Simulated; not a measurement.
# P2C2F6, a composed functional: a self-consistent calculation at fixed positions

Program: an electronic-structure code (development build), plane waves with its own PAW datasets. The cell is a known structure type with other elements put in, then strained and with its atoms displaced. It was generated, and needn't be a real material.

## Input

Lengths are in Å, energies in eV and positions fractional. Keys for the starting density, mixing and convergence are left out.

```yaml
crystal:
  lattice:
    - [2.479623, 4.242562, -0.00019]
    - [-2.450663, 4.225841, -0.00467]
    - [-0.004541, -2.826003, 5.532881]
  atoms:
    - { symbol: P, position: [0.985625, 0.999064, 0.994518] }
    - { symbol: P, position: [0.512529, 0.487991, 0.489478] }
    - { symbol: C, position: [0.233797, 0.254548, 0.746211] }
    - { symbol: C, position: [0.781126, 0.736797, 0.250251] }
    - { symbol: F, position: [0.532756, 0.976914, 0.748726] }
    - { symbol: F, position: [0.267768, 0.501482, 0.742792] }
    - { symbol: F, position: [0.006228, 0.257416, 0.771056] }
    - { symbol: F, position: [0.504951, 0.003318, 0.260655] }
    - { symbol: F, position: [0.735797, 0.45902, 0.233687] }
    - { symbol: F, position: [0.986543, 0.758839, 0.234964] }
kpoints:
  mp_grid: { grid: [4, 5, 3], shift: [0.5, 0.5, 0.0] }
magnetization:
  spin_polarized: false
scf:
  occupations: { method: fermi_dirac }
  lower_state_search: "off"
hamiltonian:
  pseudopotentials: { kind: paw }
  xc:
    exchange: { pbe: { weight: 1.0, kappa: 0.506, mu: 0.2576 } }
    correlation: pbe
basis:
  ecutwfc: 420
```

## Result

- Free energy: -6846.9025 eV per cell, -684.6903 eV per atom (its zero depends on the PAW datasets)
- Energy extrapolated to zero smearing: -6846.7973 eV per cell
- Valence electrons: 60
- k-points at the start of the run: 30
- Spin: not polarised

Electrons near each atom are the smooth valence density's integral over a sphere (radii in Å: P 1.39, C 1.06, F 0.96). The spheres may overlap, only waves up to 11 Å⁻¹ are summed, and the values aren't ionic charges.

| Atom | Electrons |
|---|---|
| P 1 | 4.23 |
| P 2 | 4.19 |
| C 3 | 6.12 |
| C 4 | 6.43 |
| F 5 | 6.77 |
| F 6 | 6.88 |
| F 7 | 7.05 |
| F 8 | 6.85 |
| F 9 | 6.76 |
| F 10 | 7.16 |

Long-wave Fourier components of the smooth valence density, as its integral over the cell times exp(-iG·r), in electrons:

| h k l | d, Å | Re | Im |
|---|---|---|---|
| 0 0 1 | 5.531 | 1.16 | -0.09 |
| 1 0 0 | 4.139 | -0.34 | 2.10 |
| 0 1 0 | 4.113 | -0.09 | -0.93 |
| 1 1 -1 | 4.104 | -0.09 | 0.94 |
| 1 0 -1 | 3.797 | -9.45 | 0.92 |
| 0 1 -1 | 3.785 | -9.75 | 0.34 |
| 1 1 0 | 3.770 | -9.58 | 1.27 |
| 1 0 1 | 2.978 | 19.0 | 0.80 |
| 1 1 -2 | 2.965 | 14.4 | -0.28 |
| 0 1 1 | 2.965 | 15.0 | -0.63 |
| 0 0 2 | 2.766 | -30.5 | -0.32 |
| 1 0 -2 | 2.620 | 0.10 | -0.96 |
| 0 1 -2 | 2.618 | -1.76 | -1.36 |
| 1 1 1 | 2.611 | 1.10 | -2.12 |

This state isn't known to be the ground state.
